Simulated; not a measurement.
# NaS2Ti, a composed functional: a self-consistent calculation at fixed positions

Program: an electronic-structure code (development build), plane waves with its own PAW datasets. The cell is a known structure type with other elements put in, at an estimated volume. It was generated, and needn't be a real material.

## Input

Lengths are in Å, energies in eV and positions fractional. Keys for the starting density, mixing and convergence are left out.

```yaml
crystal:
  lattice:
    - [3.55296608, 0.0, 0.0]
    - [-1.77648304, 3.07696502, 0.0]
    - [-1.77648304, 1.02565467, 6.53153624]
  atoms:
    - { symbol: Na, position: [0.5, 0.5, 0.5], spin: 0.0 }
    - { symbol: S, position: [0.263, 0.737, 0.789], spin: 0.0 }
    - { symbol: S, position: [0.737, 0.263, 0.211], spin: 0.0 }
    - { symbol: Ti, position: [0.0, 0.0, 0.0], spin: 1.0 }
kpoints:
  mp_grid: { grid: [6, 6, 3], shift: [0, 0, 0] }
magnetization:
  spin_polarized: true
scf:
  occupations: { method: fermi_dirac }
hamiltonian:
  pseudopotentials: { kind: paw }
  xc:
    exchange: pbe
    correlation: pbe
    exx: { coeff: 0.189, omega: 0.185 }
basis:
  ecutwfc: 420
```

## Result

- Free energy: -5796.4557 eV per cell, -1449.1139 eV per atom (its zero depends on the PAW datasets)
- Energy extrapolated to zero smearing: -5796.4551 eV per cell
- Valence electrons: 33
- k-points at the start of the run: 34
- Spin: collinear
- Total spin moment of the cell: about 1.0 μB

Electrons near each atom are the smooth valence density's integral over a sphere (radii in Å: Na 1.40, S 1.32, Ti 1.40). The spheres may overlap, only waves up to 11 Å⁻¹ are summed, and the values aren't ionic charges. The spin moments are the program's own, from other spheres that don't overlap.

| Atom | Electrons | Spin moment, μB |
|---|---|---|
| Na 1 | 8.35 | 0.00 |
| S 2 | 5.51 | -0.01 |
| S 3 | 5.51 | -0.01 |
| Ti 4 | 10.94 | 0.77 |

Long-wave Fourier components of the smooth valence density, as its integral over the cell times exp(-iG·r), in electrons:

| h k l | d, Å | Re | Im |
|---|---|---|---|
| 0 0 1 | 6.532 | 4.76 | 0.00 |
| 0 0 2 | 3.266 | 9.07 | 0.00 |
| 0 1 0 | 3.040 | 0.20 | 0.00 |
| 1 0 0 | 3.040 | 0.20 | 0.00 |
| 1 -1 -1 | 3.040 | 0.20 | 0.00 |
| 0 1 1 | 2.936 | 8.63 | 0.00 |
| 1 0 -1 | 2.936 | 8.63 | 0.00 |
| 1 -1 0 | 2.936 | 8.63 | 0.00 |
| 1 0 1 | 2.606 | 16.5 | 0.00 |
| 0 1 -1 | 2.606 | 16.5 | 0.00 |
| 1 -1 -2 | 2.606 | 16.5 | 0.00 |
| 0 1 2 | 2.420 | -1.41 | 0.00 |
| 1 0 -2 | 2.420 | -1.41 | 0.00 |
| 1 -1 1 | 2.420 | -1.41 | 0.00 |

This state isn't known to be the ground state.
